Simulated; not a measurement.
# O6W2, r2SCAN: a self-consistent calculation at fixed positions

Program: an electronic-structure code (development build), plane waves with its own PAW datasets. The cell matches entry 1521534 of the Crystallography Open Database, at 1.000 times its volume per atom.

## Input

Lengths are in Å, energies in eV and positions fractional. Keys for the starting density, mixing and convergence are left out.

```yaml
crystal:
  lattice:
    - [5.558, 0.0, 0.0]
    - [0.0, 5.558, 0.0]
    - [0.0, 0.0, 3.745]
  atoms:
    - { symbol: O, position: [0.25, 0.25, 0.478], spin: 0.0 }
    - { symbol: O, position: [0.75, 0.75, 0.522], spin: 0.0 }
    - { symbol: W, position: [0.25, 0.25, 0.9271], spin: 1.0 }
    - { symbol: W, position: [0.75, 0.75, 0.0729], spin: 1.0 }
    - { symbol: O, position: [0.0, 0.0, 0.0], spin: 0.0 }
    - { symbol: O, position: [0.5, 0.0, 0.0], spin: 0.0 }
    - { symbol: O, position: [0.5, 0.5, 0.0], spin: 0.0 }
    - { symbol: O, position: [0.0, 0.5, 0.0], spin: 0.0 }
kpoints:
  mp_grid: { grid: [3, 3, 5], shift: [0.5, 0.5, 0.0] }
magnetization:
  spin_polarized: true
scf:
  occupations: { method: fermi_dirac }
hamiltonian:
  pseudopotentials: { kind: paw }
  xc: r2scan
basis:
  ecutwfc: 500
```

## Result

- Free energy: -24207.6581 eV per cell, -3025.9573 eV per atom (its zero depends on the PAW datasets)
- Energy extrapolated to zero smearing: -24207.6580 eV per cell
- Valence electrons: 64
- k-points at the start of the run: 9
- Spin: collinear, with every site's spin moment under 0.01 μB

Electrons near each atom are the smooth valence density's integral over a sphere (radii in Å: O 0.95, W 1.40). The spheres may overlap, only waves up to 11 Å⁻¹ are summed, and the values aren't ionic charges.

| Atom | Electrons |
|---|---|
| O 1 | 5.95 |
| O 2 | 5.95 |
| W 3 | 13.38 |
| W 4 | 13.38 |
| O 5 | 5.73 |
| O 6 | 5.73 |
| O 7 | 5.73 |
| O 8 | 5.73 |

Long-wave Fourier components of the smooth valence density, as its integral over the cell times exp(-iG·r), in electrons:

| h k l | d, Å | Re | Im |
|---|---|---|---|
| 1 1 0 | 3.930 | -27.9 | 0.00 |
| 1 -1 0 | 3.930 | 27.9 | 0.00 |
| 0 0 1 | 3.745 | 25.6 | 0.00 |
| 0 1 1 | 3.106 | 5.29 | 0.00 |
| 0 1 -1 | 3.106 | -5.29 | 0.00 |
| 1 0 1 | 3.106 | 5.29 | 0.00 |
| 1 0 -1 | 3.106 | -5.29 | 0.00 |
| 0 2 0 | 2.779 | -4.39 | 0.00 |
| 2 0 0 | 2.779 | -4.39 | 0.00 |
| 1 1 1 | 2.711 | -2.93 | 0.00 |
| 1 1 -1 | 2.711 | -2.93 | 0.00 |
| 1 -1 1 | 2.711 | 2.93 | 0.00 |
| 1 -1 -1 | 2.711 | 2.93 | 0.00 |
| 0 2 1 | 2.232 | 12.2 | 0.00 |

This state isn't known to be the ground state.
